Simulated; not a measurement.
# Ga3Se2Pb2S, BLYP: a self-consistent calculation at fixed positions

Program: an electronic-structure code (development build), plane waves with its own PAW datasets. The cell is a crystal's, with a point defect. It was generated, and needn't be a real material.

## Input

Lengths are in Å, energies in eV and positions fractional. Keys for the starting density, mixing and convergence are left out.

```yaml
crystal:
  lattice:
    - [3.105978, 5.428469, -0.081656]
    - [-3.060313, 5.402105, 0.009391]
    - [-0.092414, -3.645565, 5.173112]
  atoms:
    - { symbol: Ga, position: [0.993835, 0.003059, 0.496578] }
    - { symbol: Ga, position: [0.508398, 0.99003, 0.4889] }
    - { symbol: Ga, position: [0.013547, 0.487127, 0.500167] }
    - { symbol: Se, position: [0.293467, 0.288728, 0.858546] }
    - { symbol: Se, position: [0.710189, 0.72611, 0.15555] }
    - { symbol: Pb, position: [0.490582, 0.501465, 0.480174] }
    - { symbol: Pb, position: [0.004153, 0.984774, 0.996674] }
    - { symbol: S, position: [0.598922, 0.897416, 0.866854] }
kpoints:
  mp_grid: { grid: [4, 4, 4], shift: [0.0, 0.0, 0.0] }
magnetization:
  spin_polarized: false
scf:
  occupations: { method: tetrahedron }
  lower_state_search: "off"
hamiltonian:
  pseudopotentials: { kind: paw }
  xc: blyp
total_charge: 1
basis:
  ecutwfc: 420
```

## Result

- Free energy: -47121.4560 eV per cell, -5890.1820 eV per atom (its zero depends on the PAW datasets)
- Valence electrons: 104
- k-points at the start of the run: 36
- Spin: not polarised

Electrons near each atom are the smooth valence density's integral over a sphere (radii in Å: Ga 1.40, Se 1.40, Pb 1.40, S 1.32). The spheres may overlap, only waves up to 11 Å⁻¹ are summed, and the values aren't ionic charges.

| Atom | Electrons |
|---|---|
| Ga 1 | 11.96 |
| Ga 2 | 12.08 |
| Ga 3 | 11.95 |
| Se 4 | 15.15 |
| Se 5 | 15.23 |
| Pb 6 | 12.04 |
| Pb 7 | 12.05 |
| S 8 | 5.75 |

Long-wave Fourier components of the smooth valence density, as its integral over the cell times exp(-iG·r), in electrons:

| h k l | d, Å | Re | Im |
|---|---|---|---|
| 0 0 1 | 5.147 | -14.1 | 0.44 |
| 1 1 -1 | 5.131 | 3.22 | 3.94 |
| 0 1 0 | 5.075 | 9.26 | 3.61 |
| 1 0 0 | 5.027 | 0.48 | 1.76 |
| 1 0 -1 | 4.481 | -15.4 | 1.50 |
| 1 1 0 | 4.406 | -18.0 | 2.62 |
| 0 1 -1 | 4.352 | -10.5 | 0.06 |
| 1 1 -2 | 3.163 | 22.0 | 2.88 |
| 0 1 1 | 3.157 | 21.5 | 2.75 |
| 2 1 -1 | 3.126 | 28.7 | -3.38 |
| 1 2 -1 | 3.104 | 25.6 | -0.89 |
| 1 0 1 | 3.088 | 17.2 | 0.41 |
| 1 -1 0 | 3.082 | 27.6 | 6.10 |
| 1 0 -2 | 2.716 | -7.04 | 1.96 |

This state isn't known to be the ground state.
